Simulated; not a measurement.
# Br10Cl2, PBE: a self-consistent calculation at fixed positions

Program: an electronic-structure code (development build), plane waves with its own PAW datasets. The cell is a slab in vacuum. It was generated, and needn't be a real material.

## Input

Lengths are in Å, energies in eV and positions fractional. Keys for the starting density, mixing and convergence are left out.

```yaml
crystal:
  lattice:
    - [7.346296, 0.0, 0.0]
    - [-0.820239, -12.238651, 0.0]
    - [0.0, 0.0, 21.11279896]
  atoms:
    - { symbol: Br, position: [0.21643, 0.843532, 0.43571192] }
    - { symbol: Br, position: [0.623809, 0.404391, 0.46785899] }
    - { symbol: Br, position: [0.14872, 0.999239, 0.59740061] }
    - { symbol: Br, position: [0.69719, 0.881281, 0.40259939] }
    - { symbol: Br, position: [0.438434, 0.628546, 0.54677357] }
    - { symbol: Br, position: [0.088232, 0.398005, 0.49656788] }
    - { symbol: Br, position: [0.921114, 0.716015, 0.54752532] }
    - { symbol: Br, position: [0.098965, 0.109278, 0.41647945] }
    - { symbol: Br, position: [0.622022, 0.921528, 0.5894777] }
    - { symbol: Br, position: [0.747501, 0.140016, 0.49499694] }
    - { symbol: Cl, position: [0.931608, 0.940836, 0.48949826] }
    - { symbol: Cl, position: [0.890419, 0.289854, 0.42271244] }
kpoints:
  mp_grid: { grid: [3, 2, 1], shift: [0.5, 0.0, 0.0] }
magnetization:
  spin_polarized: false
scf:
  occupations: { method: fermi_dirac }
  lower_state_search: "off"
hamiltonian:
  pseudopotentials: { kind: paw }
  xc: pbe
efield:
  axis: 3
  dipole_correction: true
  amplitude: -0.292
basis:
  ecutwfc: 420
```

## Result

- Free energy: -29982.7511 eV per cell, -2498.5626 eV per atom (its zero depends on the PAW datasets)
- Energy extrapolated to zero smearing: -29982.4450 eV per cell
- Valence electrons: 84
- k-points at the start of the run: 4
- Spin: not polarised

Electrons near each atom are the smooth valence density's integral over a sphere (radii in Å: Br 1.40, Cl 1.28). The spheres may overlap, only waves up to 11 Å⁻¹ are summed, and the values aren't ionic charges.

| Atom | Electrons |
|---|---|
| Br 1 | 5.75 |
| Br 2 | 5.79 |
| Br 3 | 5.78 |
| Br 4 | 5.78 |
| Br 5 | 5.73 |
| Br 6 | 5.79 |
| Br 7 | 5.73 |
| Br 8 | 5.80 |
| Br 9 | 5.74 |
| Br 10 | 5.79 |
| Cl 11 | 5.88 |
| Cl 12 | 5.96 |

Long-wave Fourier components of the smooth valence density, as its integral over the cell times exp(-iG·r), in electrons:

| h k l | d, Å | Re | Im |
|---|---|---|---|
| 0 0 1 | 21.113 | -75.9 | -3.65 |
| 0 1 0 | 12.239 | 18.1 | 3.53 |
| 0 1 1 | 10.588 | -20.5 | -2.72 |
| 0 1 -1 | 10.588 | -8.36 | -2.46 |
| 0 0 2 | 10.556 | 54.8 | 6.43 |
| 0 1 2 | 7.994 | 16.0 | 0.92 |
| 0 1 -2 | 7.994 | -5.48 | -0.47 |
| 1 0 0 | 7.330 | 14.1 | 9.66 |
| 0 0 3 | 7.038 | -28.9 | -7.71 |
| 1 0 1 | 6.924 | -10.5 | -12.9 |
| 1 0 -1 | 6.924 | -15.4 | -5.23 |
| 1 -1 0 | 6.482 | 5.16 | 9.08 |
| 1 -1 1 | 6.197 | -2.14 | -6.81 |
| 1 -1 -1 | 6.197 | -6.24 | -9.23 |

This state isn't known to be the ground state.
